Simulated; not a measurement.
# O3CeCr, a composed functional: a self-consistent calculation at fixed positions

Program: an electronic-structure code (development build), plane waves with its own PAW datasets. The cell is a known structure type with other elements put in, then strained and with its atoms displaced. It was generated, and needn't be a real material.

## Input

Lengths are in Å, energies in eV and positions fractional. Keys for the starting density, mixing and convergence are left out.

```yaml
crystal:
  lattice:
    - [3.864385, 0.072562, 0.044564]
    - [0.072562, 3.909875, -0.012713]
    - [0.044564, -0.012713, 3.961852]
  atoms:
    - { symbol: O, position: [0.49865, 0.519577, 0.008081] }
    - { symbol: O, position: [0.00667, 0.531728, 0.474857] }
    - { symbol: O, position: [0.529302, 0.98787, 0.497386] }
    - { symbol: Ce, position: [0.00872, 0.984803, 0.000614], spin: 1.0 }
    - { symbol: Cr, position: [0.541268, 0.496172, 0.493197], spin: 3.0 }
kpoints:
  mp_grid: { grid: [5, 5, 5], shift: [0, 0, 0] }
magnetization:
  spin_polarized: true
scf:
  occupations: { method: fermi_dirac }
hamiltonian:
  pseudopotentials: { kind: paw }
  xc:
    exchange: hjs_pbesol
    correlation: pbesol
    exx: { coeff: 0.184, omega: 0.216 }
basis:
  ecutwfc: 420
```

## Result

- Free energy: -11552.2229 eV per cell, -2310.4446 eV per atom (its zero depends on the PAW datasets)
- Energy extrapolated to zero smearing: -11552.2229 eV per cell
- Valence electrons: 44
- k-points at the start of the run: 63
- Spin: collinear
- Total spin moment of the cell: about 4.0 μB

Electrons near each atom are the smooth valence density's integral over a sphere (radii in Å: O 0.95, Ce 1.40, Cr 1.40). The spheres may overlap, only waves up to 11 Å⁻¹ are summed, and the values aren't ionic charges. The spin moments are the program's own, from other spheres that don't overlap.

| Atom | Electrons | Spin moment, μB |
|---|---|---|
| O 1 | 5.72 | 0.01 |
| O 2 | 5.77 | 0.04 |
| O 3 | 5.74 | 0.02 |
| Ce 4 | 9.14 | 0.98 |
| Cr 5 | 14.48 | 2.21 |

Long-wave Fourier components of the smooth valence density, as the integral over the cell of the density times exp(-iG·r), in electrons:

| h k l | d, Å | Re | Im |
|---|---|---|---|
| 0 0 1 | 3.961 | -9.29 | -1.66 |
| 0 1 0 | 3.908 | -9.24 | 2.43 |
| 1 0 0 | 3.862 | -8.92 | 3.06 |
| 1 1 0 | 2.800 | 8.45 | -0.88 |
| 1 0 1 | 2.797 | 8.32 | -3.20 |
| 0 1 -1 | 2.792 | 8.28 | -1.22 |
| 0 1 1 | 2.772 | 8.51 | 1.14 |
| 1 0 -1 | 2.734 | 7.92 | -3.05 |
| 1 -1 0 | 2.697 | 7.94 | -2.02 |
| 1 1 1 | 2.299 | 5.87 | 0.33 |
| 1 1 -1 | 2.274 | 5.64 | 0.13 |
| 1 -1 1 | 2.251 | 5.43 | 1.97 |
| 1 -1 -1 | 2.208 | 5.48 | 1.72 |
| 0 0 2 | 1.980 | 16.8 | 1.26 |

This state isn't known to be the ground state. A hybrid can settle in a wrong state on a partly filled d or f shell, so these values are doubtful.
